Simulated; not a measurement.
# Tl, HSE06: a self-consistent calculation at fixed positions

Program: an electronic-structure code (development build), plane waves with its own PAW datasets. The system is an isolated atom, molecule or cluster in a periodic box.

## Input

Lengths are in Å, energies in eV and positions fractional. Keys for the starting density, mixing and convergence are left out.

```yaml
crystal:
  lattice:
    - [8.53246, 0.0, 0.0]
    - [0.0, 8.53246, 0.0]
    - [0.0, 0.0, 8.53246]
  atoms:
    - { symbol: Tl, position: [0.5, 0.5, 0.5], spin: 1.0 }
kpoints:
  mp_grid: { grid: [1, 1, 1], shift: [0, 0, 0] }
magnetization:
  spin_polarized: true
scf:
  occupations: { method: fermi_dirac }
hamiltonian:
  pseudopotentials: { kind: paw }
  xc: hse06
basis:
  ecutwfc: 420
```

## Result

- Free energy: -11445.6353 eV per cell, -11445.6353 eV per atom (its zero depends on the PAW datasets)
- Energy extrapolated to zero smearing: -11445.6274 eV per cell
- Valence electrons: 13
- k-points at the start of the run: 1
- Spin: collinear
- Total spin moment of the cell: about 1.0 μB

Electrons near each atom are the smooth valence density's integral over a sphere (radii in Å: Tl 1.40). The spheres may overlap, only waves up to 11 Å⁻¹ are summed, and the values aren't ionic charges. The spin moments are the program's own, from other spheres that don't overlap.

| Atom | Electrons | Spin moment, μB |
|---|---|---|
| Tl 1 | 11.15 | 0.98 |

Long-wave Fourier components of the smooth valence density, as its integral over the cell times exp(-iG·r), in electrons:

| h k l | d, Å | Re | Im |
|---|---|---|---|
| 0 0 1 | 8.533 | -11.8 | 0.00 |
| 0 1 0 | 8.533 | -11.8 | 0.00 |
| 1 0 0 | 8.533 | -11.8 | 0.00 |
| 0 1 1 | 6.033 | 10.6 | 0.00 |
| 0 1 -1 | 6.033 | 11.0 | 0.00 |
| 1 0 1 | 6.033 | 10.6 | 0.00 |
| 1 0 -1 | 6.033 | 11.0 | 0.00 |
| 1 1 0 | 6.033 | 10.6 | 0.00 |
| 1 -1 0 | 6.033 | 11.0 | 0.00 |
| 1 1 1 | 4.926 | -9.54 | 0.00 |
| 1 1 -1 | 4.926 | -10.1 | 0.00 |
| 1 -1 1 | 4.926 | -10.1 | 0.00 |
| 1 -1 -1 | 4.926 | -10.1 | 0.00 |
| 0 0 2 | 4.266 | 9.21 | 0.00 |

This state isn't known to be the ground state.
